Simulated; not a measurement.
# Ni4W, PBE: a self-consistent calculation at fixed positions

Program: an electronic-structure code (development build), plane waves with its own PAW datasets. The cell is strained, with displaced atoms. It was generated, and needn't be a real material.

## Input

Lengths are in Å, energies in eV and positions fractional. Keys for the starting density, mixing and convergence are left out.

```yaml
crystal:
  lattice:
    - [0.018353, 0.033877, 3.593198]
    - [2.857362, -2.867489, 1.784081]
    - [2.843271, 2.871751, -1.754483]
  atoms:
    - { symbol: Ni, position: [0.379063, 0.786935, 0.604796] }
    - { symbol: Ni, position: [0.207737, 0.369014, 0.840669] }
    - { symbol: Ni, position: [0.600371, 0.15228, 0.391305] }
    - { symbol: Ni, position: [0.792177, 0.620788, 0.205387] }
    - { symbol: W, position: [0.040284, 0.988743, 0.022638] }
kpoints:
  mp_grid: { grid: [6, 5, 5], shift: [0.5, 0.0, 0.5] }
magnetization:
  spin_polarized: false
scf:
  occupations: { method: fermi_dirac }
  lower_state_search: "off"
hamiltonian:
  pseudopotentials: { kind: paw }
  xc: pbe
basis:
  ecutwfc: 420
```

## Result

- Free energy: -33743.6400 eV per cell, -6748.7280 eV per atom (its zero depends on the PAW datasets)
- Energy extrapolated to zero smearing: -33743.5649 eV per cell
- Valence electrons: 86
- k-points at the start of the run: 75
- Spin: not polarised

Electrons near each atom are the smooth valence density's integral over a sphere (radii in Å: Ni 1.38, W 1.40). The spheres may overlap, only waves up to 11 Å⁻¹ are summed, and the values aren't ionic charges.

| Atom | Electrons |
|---|---|
| Ni 1 | 18.06 |
| Ni 2 | 18.07 |
| Ni 3 | 18.20 |
| Ni 4 | 18.15 |
| W 5 | 12.76 |

Long-wave Fourier components of the smooth valence density, as the integral over the cell of the density times exp(-iG·r), in electrons:

| h k l | d, Å | Re | Im |
|---|---|---|---|
| 0 0 1 | 4.059 | -1.95 | -3.49 |
| 0 1 0 | 4.053 | 0.44 | 2.38 |
| 1 0 0 | 3.076 | -6.65 | -3.28 |
| 1 1 0 | 3.054 | -9.46 | -0.28 |
| 1 0 -1 | 3.025 | -8.01 | -3.58 |
| 1 1 -1 | 3.025 | -11.8 | -5.22 |
| 0 1 -1 | 2.886 | -11.4 | -1.76 |
| 0 1 1 | 2.850 | -6.84 | -6.35 |
| 1 0 1 | 2.115 | 47.1 | -3.07 |
| 1 -1 0 | 2.104 | -4.42 | 0.72 |
| 1 1 1 | 2.101 | -5.23 | 2.85 |
| 1 2 0 | 2.083 | 44.0 | 10.1 |
| 1 -1 -1 | 2.081 | 46.3 | -1.23 |
| 1 2 -1 | 2.080 | 0.84 | -4.87 |

This state isn't known to be the ground state. Spin polarisation was switched off, and a magnetic state may lie much lower.
